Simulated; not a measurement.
# O4Au2K2Mo4, r2SCAN: a self-consistent calculation at fixed positions

Program: an electronic-structure code (development build), plane waves with its own PAW datasets. The cell is a known structure type with other elements put in, at an estimated volume. It was generated, and needn't be a real material.

## Input

Lengths are in Å, energies in eV and positions fractional. Keys for the starting density, mixing and convergence are left out.

```yaml
crystal:
  lattice:
    - [10.04117257, 0.0, 0.0]
    - [0.0, 5.35738113, 0.0]
    - [0.0, 0.0, 3.91621376]
  atoms:
    - { symbol: O, position: [0.1442, 0.753, 0.0] }
    - { symbol: O, position: [0.8558, 0.247, 0.0] }
    - { symbol: O, position: [0.6442, 0.747, 0.5] }
    - { symbol: O, position: [0.3558, 0.253, 0.5] }
    - { symbol: Au, position: [0.0, 0.0, 0.0] }
    - { symbol: Au, position: [0.5, 0.5, 0.5] }
    - { symbol: K, position: [0.0, 0.5, 0.5] }
    - { symbol: K, position: [0.5, 0.0, 0.0] }
    - { symbol: Mo, position: [0.2648, 0.3996, 0.0] }
    - { symbol: Mo, position: [0.7352, 0.6004, 0.0] }
    - { symbol: Mo, position: [0.7648, 0.1004, 0.5] }
    - { symbol: Mo, position: [0.2352, 0.8996, 0.5] }
kpoints:
  mp_grid: { grid: [2, 4, 5], shift: [0.0, 0.5, 0.0] }
magnetization:
  spin_polarized: false
scf:
  occupations: { method: fermi_dirac }
  lower_state_search: "off"
hamiltonian:
  pseudopotentials: { kind: paw }
  xc: r2scan
basis:
  ecutwfc: 500
```

## Result

- Free energy: -51542.6900 eV per cell, -4295.2242 eV per atom (its zero depends on the PAW datasets)
- Energy extrapolated to zero smearing: -51542.4881 eV per cell
- Valence electrons: 136
- k-points at the start of the run: 12
- Spin: not polarised

Electrons near each atom are the smooth valence density's integral over a sphere (radii in Å: O 0.95, Au 1.40, K 1.40, Mo 1.40). The spheres may overlap, only waves up to 11 Å⁻¹ are summed, and the values aren't ionic charges.

| Atom | Electrons |
|---|---|
| O 1 | 5.68 |
| O 2 | 5.68 |
| O 3 | 5.68 |
| O 4 | 5.68 |
| Au 5 | 18.12 |
| Au 6 | 18.12 |
| K 7 | 7.96 |
| K 8 | 7.96 |
| Mo 9 | 12.26 |
| Mo 10 | 12.26 |
| Mo 11 | 12.26 |
| Mo 12 | 12.26 |

Long-wave Fourier components of the smooth valence density, as its integral over the cell times exp(-iG·r), in electrons:

| h k l | d, Å | Re | Im |
|---|---|---|---|
| 2 0 0 | 5.021 | -2.83 | 0.00 |
| 1 1 0 | 4.727 | 20.8 | 0.00 |
| 1 -1 0 | 4.727 | 20.8 | 0.00 |
| 2 1 0 | 3.663 | 22.4 | 0.00 |
| 2 -1 0 | 3.663 | -22.4 | 0.00 |
| 1 0 1 | 3.648 | 23.9 | 0.00 |
| 1 0 -1 | 3.648 | 23.9 | 0.00 |
| 0 1 1 | 3.162 | 9.09 | 0.00 |
| 0 1 -1 | 3.162 | 9.09 | 0.00 |
| 1 1 1 | 3.016 | -4.34 | 0.00 |
| 1 1 -1 | 3.016 | -4.34 | 0.00 |
| 1 -1 1 | 3.016 | 4.34 | 0.00 |
| 1 -1 -1 | 3.016 | 4.34 | 0.00 |
| 3 1 0 | 2.839 | 5.79 | 0.00 |

This state isn't known to be the ground state.
